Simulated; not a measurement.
# Pu2N2, PBE: a self-consistent calculation at fixed positions

Program: an electronic-structure code (development build), plane waves with its own PAW datasets. The cell is a known structure type with other elements put in, at an estimated volume. It was generated, and needn't be a real material.

## Input

Lengths are in Å, energies in eV and positions fractional. Keys for the starting density, mixing and convergence are left out.

```yaml
crystal:
  lattice:
    - [5.02210753, 2.51105376, 2.51105376]
    - [2.51105376, 5.02210753, 2.51105376]
    - [2.51105376, 2.51105376, 5.02210753]
  atoms:
    - { symbol: Pu, position: [0.0, 0.0, 0.0], spin: 5.0 }
    - { symbol: Pu, position: [0.5, 0.5, 0.5], spin: 5.0 }
    - { symbol: "N", position: [0.25, 0.25, 0.25] }
    - { symbol: "N", position: [0.75, 0.75, 0.75] }
kpoints:
  mp_grid: { grid: [6, 6, 6], shift: [0.5, 0.5, 0.5] }
magnetization:
  spin_polarized: true
scf:
  occupations: { method: gaussian, width: 0.0566 }
hamiltonian:
  pseudopotentials: { kind: paw }
  xc: pbe
basis:
  ecutwfc: 420
```

## Result

- Free energy: -30916.5351 eV per cell, -7729.1338 eV per atom (its zero depends on the PAW datasets)
- Energy extrapolated to zero smearing: -30916.5271 eV per cell
- Valence electrons: 42
- k-points at the start of the run: 28
- Spin: collinear
- Total spin moment of the cell: about 9.8 μB

Electrons near each atom are the smooth valence density's integral over a sphere (radii in Å: Pu 1.40, N 1.02). The spheres may overlap, only waves up to 11 Å⁻¹ are summed, and the values aren't ionic charges. The spin moments are the program's own, from other spheres that don't overlap.

| Atom | Electrons | Spin moment, μB |
|---|---|---|
| Pu 1 | 13.32 | 4.34 |
| Pu 2 | 13.32 | 4.34 |
| N 3 | 4.80 | -0.26 |
| N 4 | 4.80 | -0.26 |

Long-wave Fourier components of the smooth valence density, as the integral over the cell of the density times exp(-iG·r), in electrons:

| h k l | d, Å | Re | Im |
|---|---|---|---|
| 0 1 1 | 2.900 | 7.48 | 0.00 |
| 1 0 1 | 2.900 | 7.48 | 0.00 |
| 1 1 0 | 2.900 | 7.48 | 0.00 |
| 2 2 2 | 2.900 | 7.48 | 0.00 |
| 1 2 1 | 2.511 | 17.2 | 0.00 |
| 1 1 2 | 2.511 | 17.2 | 0.00 |
| 2 1 1 | 2.511 | 17.2 | 0.00 |
| 0 1 -1 | 1.776 | 7.94 | 0.00 |
| 1 0 -1 | 1.776 | 7.94 | 0.00 |
| 1 -1 0 | 1.776 | 7.94 | 0.00 |
| 2 3 3 | 1.776 | 7.93 | 0.00 |
| 3 2 3 | 1.776 | 7.93 | 0.00 |
| 3 3 2 | 1.776 | 7.93 | 0.00 |
| 0 0 2 | 1.514 | 0.39 | 0.00 |

This state isn't known to be the ground state. An open f shell has many self-consistent states, and a run often ends in a higher one.
